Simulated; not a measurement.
# S4CdAlIn, LDA: a self-consistent calculation at fixed positions

Program: an electronic-structure code (development build), plane waves with its own PAW datasets. The cell is a crystal's, with a point defect. It was generated, and needn't be a real material.

## Input

Lengths are in Å, energies in eV and positions fractional. Keys for the starting density, mixing and convergence are left out.

```yaml
crystal:
  lattice:
    - [-0.007321, 5.886508, -0.024961]
    - [5.732189, -0.007321, 0.04401]
    - [2.821619, 2.962742, -5.295113]
  atoms:
    - { symbol: S, position: [0.376551, 0.359299, 0.760465] }
    - { symbol: S, position: [0.612471, 0.09333, 0.256852] }
    - { symbol: S, position: [0.895195, 0.860429, 0.753837] }
    - { symbol: S, position: [0.112534, 0.659848, 0.218422] }
    - { symbol: Cd, position: [0.461165, 0.493243, 0.03899] }
    - { symbol: Al, position: [0.746438, 0.225433, 0.525407] }
    - { symbol: In, position: [0.983316, 0.972552, 0.027289] }
kpoints:
  mp_grid: { grid: [4, 4, 4], shift: [0.0, 0.5, 0.0] }
magnetization:
  spin_polarized: false
scf:
  occupations: { method: fermi_dirac, width: 0.0868 }
  lower_state_search: "off"
hamiltonian:
  pseudopotentials: { kind: paw }
  xc: lda
total_charge: 2
basis:
  ecutwfc: 420
```

## Result

- Free energy: -17576.8569 eV per cell, -2510.9796 eV per atom (its zero depends on the PAW datasets)
- Energy extrapolated to zero smearing: -17576.7676 eV per cell
- Valence electrons: 58
- k-points at the start of the run: 32
- Spin: not polarised

Electrons near each atom are the smooth valence density's integral over a sphere (radii in Å: S 1.32, Cd 1.40, Al 1.40, In 1.40). The spheres may overlap, only waves up to 11 Å⁻¹ are summed, and the values aren't ionic charges.

| Atom | Electrons |
|---|---|
| S 1 | 5.06 |
| S 2 | 5.06 |
| S 3 | 5.06 |
| S 4 | 5.41 |
| Cd 5 | 18.73 |
| Al 6 | 1.69 |
| In 7 | 11.83 |

Long-wave Fourier components of the smooth valence density, as its integral over the cell times exp(-iG·r), in electrons:

| h k l | d, Å | Re | Im |
|---|---|---|---|
| 0 0 1 | 5.304 | 26.6 | -5.59 |
| 1 0 1 | 5.166 | -5.81 | -2.56 |
| 1 0 0 | 5.128 | -5.95 | -1.98 |
| 0 1 0 | 5.075 | -5.27 | 0.94 |
| 0 1 1 | 5.011 | -5.82 | 4.20 |
| 1 -1 0 | 4.112 | 23.7 | 0.75 |
| 1 1 1 | 4.101 | 23.8 | 2.85 |
| 1 -1 1 | 3.277 | 22.7 | 8.59 |
| 1 1 0 | 3.252 | 21.3 | 17.8 |
| 1 1 2 | 3.237 | 23.2 | -14.8 |
| 1 -1 -1 | 3.223 | 20.5 | -4.53 |
| 1 0 2 | 3.043 | -6.38 | 0.81 |
| 0 1 -1 | 3.030 | -7.17 | 0.24 |
| 1 0 -1 | 3.020 | -4.36 | -5.29 |

This state isn't known to be the ground state.
